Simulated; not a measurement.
# Ga3Ba3Ge3H3, r2SCAN: a self-consistent calculation at fixed positions

Program: an electronic-structure code (development build), plane waves with its own PAW datasets. The cell is a slab in vacuum. It was generated, and needn't be a real material.

## Input

Lengths are in Å, energies in eV and positions fractional. Keys for the starting density, mixing and convergence are left out.

```yaml
crystal:
  lattice:
    - [4.354927, 0.0, 0.0]
    - [-2.1886, -3.938019, 0.0]
    - [0.0, 0.0, 30.99385231]
  atoms:
    - { symbol: Ga, position: [0.305278, 0.572233, 0.36091085] }
    - { symbol: Ga, position: [0.298431, 0.581385, 0.52771272] }
    - { symbol: Ga, position: [0.295365, 0.498676, 0.67655933] }
    - { symbol: Ba, position: [0.06165, 0.991797, 0.27424794] }
    - { symbol: Ba, position: [0.953704, 0.911429, 0.43210877] }
    - { symbol: Ba, position: [0.938576, 0.874425, 0.59456874] }
    - { symbol: Ge, position: [0.657406, 0.313453, 0.34234651] }
    - { symbol: Ge, position: [0.68281, 0.272595, 0.50617543] }
    - { symbol: Ge, position: [0.549784, 0.141203, 0.66412274] }
    - { symbol: H, position: [0.303672, 0.626169, 0.4198481] }
    - { symbol: H, position: [0.273378, 0.599749, 0.57293461] }
    - { symbol: H, position: [0.260901, 0.551141, 0.72575207] }
kpoints:
  mp_grid: { grid: [5, 5, 1], shift: [0.5, 0.0, 0.0] }
magnetization:
  spin_polarized: false
scf:
  occupations: { method: fermi_dirac, width: 0.0643 }
  lower_state_search: "off"
hamiltonian:
  pseudopotentials: { kind: paw }
  xc: r2scan
efield:
  axis: 3
  dipole_correction: true
basis:
  ecutwfc: 500
```

## Result

- Free energy: -42223.3202 eV per cell, -3518.6100 eV per atom (its zero depends on the PAW datasets)
- Energy extrapolated to zero smearing: -42223.2718 eV per cell
- Valence electrons: 114
- k-points at the start of the run: 13
- Spin: not polarised

Electrons near each atom are the smooth valence density's integral over a sphere (radii in Å: Ga 1.40, Ba 1.40, Ge 1.40, H 0.66). The spheres may overlap, only waves up to 11 Å⁻¹ are summed, and the values aren't ionic charges.

| Atom | Electrons |
|---|---|
| Ga 1 | 12.09 |
| Ga 2 | 12.36 |
| Ga 3 | 12.20 |
| Ba 4 | 7.35 |
| Ba 5 | 7.37 |
| Ba 6 | 7.44 |
| Ge 7 | 13.02 |
| Ge 8 | 12.91 |
| Ge 9 | 12.90 |
| H 10 | 0.66 |
| H 11 | 0.81 |
| H 12 | 0.65 |

Long-wave Fourier components of the smooth valence density, as the integral over the cell of the density times exp(-iG·r), in electrons:

| h k l | d, Å | Re | Im |
|---|---|---|---|
| 0 0 1 | 30.994 | -76.1 | -2.60 |
| 0 0 2 | 15.497 | 4.74 | -1.55 |
| 0 0 3 | 10.331 | 29.1 | 4.82 |
| 0 0 4 | 7.748 | -8.84 | -2.88 |
| 0 0 5 | 6.199 | -26.4 | 6.06 |
| 0 0 6 | 5.166 | 39.5 | -18.4 |
| 0 0 7 | 4.428 | -26.3 | 24.5 |
| 0 1 0 | 3.938 | -16.7 | -12.6 |
| 0 1 1 | 3.907 | 14.3 | 7.19 |
| 0 1 -1 | 3.907 | 12.3 | 6.41 |
| 0 0 8 | 3.874 | 2.43 | -11.9 |
| 0 1 2 | 3.817 | -4.87 | -1.76 |
| 0 1 -2 | 3.817 | -3.64 | 10.3 |
| 1 -1 0 | 3.816 | -12.3 | 5.84 |

This state isn't known to be the ground state.
